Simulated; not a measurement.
# Ir2P4, r2SCAN: a self-consistent calculation at fixed positions

Program: an electronic-structure code (development build), plane waves with its own PAW datasets. The cell is a known structure type with other elements put in, at an estimated volume. It was generated, and needn't be a real material. It carries a charge of -1 e.

## Input

Lengths are in Å, energies in eV and positions fractional. Keys for the starting density, mixing and convergence are left out.

```yaml
crystal:
  lattice:
    - [5.151042, 0.0, 0.0]
    - [0.0, 5.868006, 0.0]
    - [0.0, 0.0, 2.817087]
  atoms:
    - { symbol: Ir, position: [0.0, 0.0, 0.0] }
    - { symbol: Ir, position: [0.5, 0.5, 0.5] }
    - { symbol: P, position: [0.17, 0.3666, 0.0] }
    - { symbol: P, position: [0.83, 0.6334, 0.0] }
    - { symbol: P, position: [0.67, 0.1334, 0.5] }
    - { symbol: P, position: [0.33, 0.8666, 0.5] }
kpoints:
  mp_grid: { grid: [4, 3, 6], shift: [0.0, 0.0, 0.5] }
magnetization:
  spin_polarized: false
scf:
  occupations: { method: cold, width: 0.0421 }
  lower_state_search: "off"
hamiltonian:
  pseudopotentials: { kind: paw }
  xc: r2scan
total_charge: -1
basis:
  ecutwfc: 500
```

## Result

- Free energy: -26919.9107 eV per cell, -4486.6518 eV per atom (its zero depends on the PAW datasets)
- Energy extrapolated to zero smearing: -26919.9104 eV per cell
- Valence electrons: 55
- k-points at the start of the run: 18
- Spin: not polarised

Electrons near each atom are the smooth valence density's integral over a sphere (radii in Å: Ir 1.40, P 1.39). The spheres may overlap, only waves up to 11 Å⁻¹ are summed, and the values aren't ionic charges.

| Atom | Electrons |
|---|---|
| Ir 1 | 16.83 |
| Ir 2 | 16.83 |
| P 3 | 5.23 |
| P 4 | 5.23 |
| P 5 | 5.23 |
| P 6 | 5.23 |

Long-wave Fourier components of the smooth valence density, as the integral over the cell of the density times exp(-iG·r), in electrons:

| h k l | d, Å | Re | Im |
|---|---|---|---|
| 1 1 0 | 3.871 | 21.0 | 0.00 |
| 1 -1 0 | 3.871 | 21.0 | 0.00 |
| 0 2 0 | 2.934 | 18.9 | 0.00 |
| 2 0 0 | 2.575 | 14.4 | 0.00 |
| 1 2 0 | 2.549 | 3.99 | 0.00 |
| 1 -2 0 | 2.549 | -3.99 | 0.00 |
| 0 1 1 | 2.540 | 13.6 | 0.00 |
| 0 1 -1 | 2.540 | 13.6 | 0.00 |
| 1 0 1 | 2.472 | 18.0 | 0.00 |
| 1 0 -1 | 2.472 | 18.0 | 0.00 |
| 2 1 0 | 2.358 | -2.26 | 0.00 |
| 2 -1 0 | 2.358 | 2.26 | 0.00 |
| 1 1 1 | 2.278 | -1.90 | 0.00 |
| 1 1 -1 | 2.278 | -1.90 | 0.00 |

This state isn't known to be the ground state.
